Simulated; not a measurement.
# CdTe2Se2O6, PBEsol: a self-consistent calculation at fixed positions

Program: an electronic-structure code (development build), plane waves with its own PAW datasets. The cell is a known structure type with other elements put in, at an estimated volume. It was generated, and needn't be a real material.

## Input

Lengths are in Å, energies in eV and positions fractional. Keys for the starting density, mixing and convergence are left out.

```yaml
crystal:
  lattice:
    - [5.558935, 0.0, 0.0]
    - [-2.779468, 4.814183, 0.0]
    - [-2.779468, 1.604728, 6.337986]
  atoms:
    - { symbol: Cd, position: [0.0, 0.0, 0.0] }
    - { symbol: Te, position: [0.8038, 0.1962, 0.4113] }
    - { symbol: Te, position: [0.1962, 0.8038, 0.5887] }
    - { symbol: Se, position: [0.62695, 0.37305, 0.88075] }
    - { symbol: Se, position: [0.37305, 0.62695, 0.11925] }
    - { symbol: O, position: [0.74441, 0.25559, 0.77203] }
    - { symbol: O, position: [0.74441, 0.71679, 0.77203] }
    - { symbol: O, position: [0.28321, 0.25559, 0.77203] }
    - { symbol: O, position: [0.25559, 0.74441, 0.22797] }
    - { symbol: O, position: [0.71679, 0.74441, 0.22797] }
    - { symbol: O, position: [0.25559, 0.28321, 0.22797] }
kpoints:
  mp_grid: { grid: [4, 4, 3], shift: [0.5, 0.5, 0.0] }
magnetization:
  spin_polarized: false
scf:
  occupations: { method: fermi_dirac }
  lower_state_search: "off"
hamiltonian:
  pseudopotentials: { kind: paw }
  xc: pbesol
basis:
  ecutwfc: 420
```

## Result

- Free energy: -36189.6306 eV per cell, -3289.9664 eV per atom (its zero depends on the PAW datasets)
- Energy extrapolated to zero smearing: -36189.5805 eV per cell
- Valence electrons: 120
- k-points at the start of the run: 16
- Spin: not polarised

Electrons near each atom are the smooth valence density's integral over a sphere (radii in Å: Cd 1.40, Te 1.40, Se 1.40, O 0.95). The spheres may overlap, only waves up to 11 Å⁻¹ are summed, and the values aren't ionic charges.

| Atom | Electrons |
|---|---|
| Cd 1 | 18.81 |
| Te 2 | 13.74 |
| Te 3 | 13.74 |
| Se 4 | 17.63 |
| Se 5 | 17.63 |
| O 6 | 5.80 |
| O 7 | 5.80 |
| O 8 | 5.80 |
| O 9 | 5.80 |
| O 10 | 5.80 |
| O 11 | 5.80 |

Long-wave Fourier components of the smooth valence density, as its integral over the cell times exp(-iG·r), in electrons:

| h k l | d, Å | Re | Im |
|---|---|---|---|
| 0 0 1 | 6.338 | 20.0 | 0.00 |
| 0 1 0 | 4.667 | 3.56 | 0.00 |
| 1 0 0 | 4.667 | 3.56 | 0.00 |
| 1 -1 -1 | 4.667 | 3.53 | 0.00 |
| 0 1 1 | 4.295 | 7.06 | 0.00 |
| 1 0 -1 | 4.295 | 7.06 | 0.00 |
| 1 -1 0 | 4.295 | 7.06 | 0.00 |
| 1 0 1 | 3.382 | -13.7 | 0.00 |
| 0 1 -1 | 3.382 | -13.7 | 0.00 |
| 1 -1 -2 | 3.382 | -13.7 | 0.00 |
| 0 0 2 | 3.169 | -2.21 | 0.00 |
| 0 1 2 | 2.984 | 50.5 | 0.00 |
| 1 0 -2 | 2.984 | 50.5 | 0.00 |
| 1 -1 1 | 2.984 | 50.5 | 0.00 |

This state isn't known to be the ground state.
